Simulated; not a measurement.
# Si4Sr, a composed functional: a self-consistent calculation at fixed positions

Program: an electronic-structure code (development build), plane waves with its own PAW datasets. The cell is a known structure type with other elements put in, then strained and with its atoms displaced. It was generated, and needn't be a real material.

## Input

Lengths are in Å, energies in eV and positions fractional. Keys for the starting density, mixing and convergence are left out.

```yaml
crystal:
  lattice:
    - [0.037776, 4.247021, -0.024904]
    - [4.104585, 0.037776, -0.013956]
    - [2.087722, 2.171918, -5.125299]
  atoms:
    - { symbol: Si, position: [0.735583, 0.148815, 0.524025] }
    - { symbol: Si, position: [0.299401, 0.756662, 0.491127] }
    - { symbol: Si, position: [0.460775, 0.402, 0.169447] }
    - { symbol: Si, position: [0.652096, 0.663713, 0.676224] }
    - { symbol: Sr, position: [0.016783, 0.9902, 0.966621] }
kpoints:
  mp_grid: { grid: [3, 3, 2], shift: [0, 0, 0] }
magnetization:
  spin_polarized: false
scf:
  occupations: { method: fermi_dirac }
hamiltonian:
  pseudopotentials: { kind: paw }
  xc:
    exchange: hjs_pbesol
    correlation: pbesol
    exx: { coeff: 0.255, omega: 0.24 }
basis:
  ecutwfc: 420
```

## Result

The hybrid ran on the mesh above. Its free energy and density were then corrected to a 5×5×4 mesh, by adding the change that a PBEsol run showed between the two meshes.

- Free energy: -6011.5900 eV per cell, -1202.3180 eV per atom (its zero depends on the PAW datasets)
- Valence electrons: 26
- k-points at the start of the run: 10
- Spin: not polarised

Electrons near each atom are the smooth valence density's integral over a sphere (radii in Å: Si 1.40, Sr 1.40). The spheres may overlap, only waves up to 11 Å⁻¹ are summed, and the values aren't ionic charges.

| Atom | Electrons |
|---|---|
| Si 1 | 3.88 |
| Si 2 | 3.60 |
| Si 3 | 3.31 |
| Si 4 | 4.28 |
| Sr 5 | 8.17 |

Long-wave Fourier components of the smooth valence density, as its integral over the cell times exp(-iG·r), in electrons:

| h k l | d, Å | Re | Im |
|---|---|---|---|
| 0 0 1 | 5.106 | 2.02 | 1.84 |
| 1 0 1 | 3.937 | 4.24 | 0.22 |
| 1 0 0 | 3.905 | 2.28 | 0.61 |
| 0 1 1 | 3.817 | 2.15 | 0.62 |
| 0 1 0 | 3.800 | 4.69 | 1.29 |
| 1 1 1 | 2.978 | 4.75 | 0.27 |
| 1 -1 0 | 2.925 | 4.49 | -0.11 |
| 1 0 2 | 2.671 | 4.78 | 2.00 |
| 1 0 -1 | 2.641 | 4.70 | -1.79 |
| 0 1 2 | 2.628 | 4.32 | 2.38 |
| 0 1 -1 | 2.612 | 3.99 | -1.52 |
| 1 1 2 | 2.587 | 4.49 | 1.50 |
| 1 1 0 | 2.558 | 4.66 | -0.07 |
| 0 0 2 | 2.553 | 3.76 | 0.21 |

This state isn't known to be the ground state.
